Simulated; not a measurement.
# Y2S2, LDA: a self-consistent calculation at fixed positions

Program: an electronic-structure code (development build), plane waves with its own PAW datasets. The cell is strained, with displaced atoms. It was generated, and needn't be a real material.

## Input

Lengths are in Å, energies in eV and positions fractional. Keys for the starting density, mixing and convergence are left out.

```yaml
crystal:
  lattice:
    - [-2.80131, 0.02142, 2.632015]
    - [2.868784, -0.097103, 2.699489]
    - [-0.118523, 5.544133, -0.075684]
  atoms:
    - { symbol: "Y", position: [0.071077, 0.030119, 0.508621] }
    - { symbol: "Y", position: [0.466087, 0.509688, 0.996592] }
    - { symbol: S, position: [0.99662, 0.955883, 0.000228] }
    - { symbol: S, position: [0.504801, 0.488043, 0.510934] }
kpoints:
  mp_grid: { grid: [5, 5, 3], shift: [0.5, 0.0, 0.5] }
magnetization:
  spin_polarized: false
scf:
  occupations: { method: fermi_dirac }
  lower_state_search: "off"
hamiltonian:
  pseudopotentials: { kind: paw }
  xc: lda
basis:
  ecutwfc: 420
```

## Result

- Free energy: -9238.2525 eV per cell, -2309.5631 eV per atom (its zero depends on the PAW datasets)
- Energy extrapolated to zero smearing: -9238.2230 eV per cell
- Valence electrons: 34
- k-points at the start of the run: 38
- Spin: not polarised

Electrons near each atom are the smooth valence density's integral over a sphere (radii in Å: Y 1.40, S 1.32). The spheres may overlap, only waves up to 11 Å⁻¹ are summed, and the values aren't ionic charges.

| Atom | Electrons |
|---|---|
| Y 1 | 9.09 |
| Y 2 | 9.05 |
| S 3 | 5.51 |
| S 4 | 5.55 |

Long-wave Fourier components of the smooth valence density, as its integral over the cell times exp(-iG·r), in electrons:

| h k l | d, Å | Re | Im |
|---|---|---|---|
| 0 0 1 | 5.539 | 0.02 | 0.98 |
| 0 1 0 | 3.928 | -0.24 | -0.12 |
| 1 0 0 | 3.836 | -0.51 | -4.20 |
| 0 1 -1 | 3.281 | -5.58 | 2.60 |
| 1 0 1 | 3.167 | -4.55 | 1.17 |
| 1 0 -1 | 3.141 | -4.84 | 1.26 |
| 0 1 1 | 3.133 | -5.28 | 2.39 |
| 1 -1 0 | 2.833 | 14.2 | -0.78 |
| 0 0 2 | 2.769 | 14.1 | -0.63 |
| 1 1 0 | 2.664 | 12.1 | -1.27 |
| 1 -1 1 | 2.566 | -0.04 | 2.45 |
| 1 -1 -1 | 2.480 | -0.13 | 1.46 |
| 1 1 -1 | 2.427 | 0.56 | 2.94 |
| 1 1 1 | 2.376 | 0.76 | 3.55 |

This state isn't known to be the ground state.
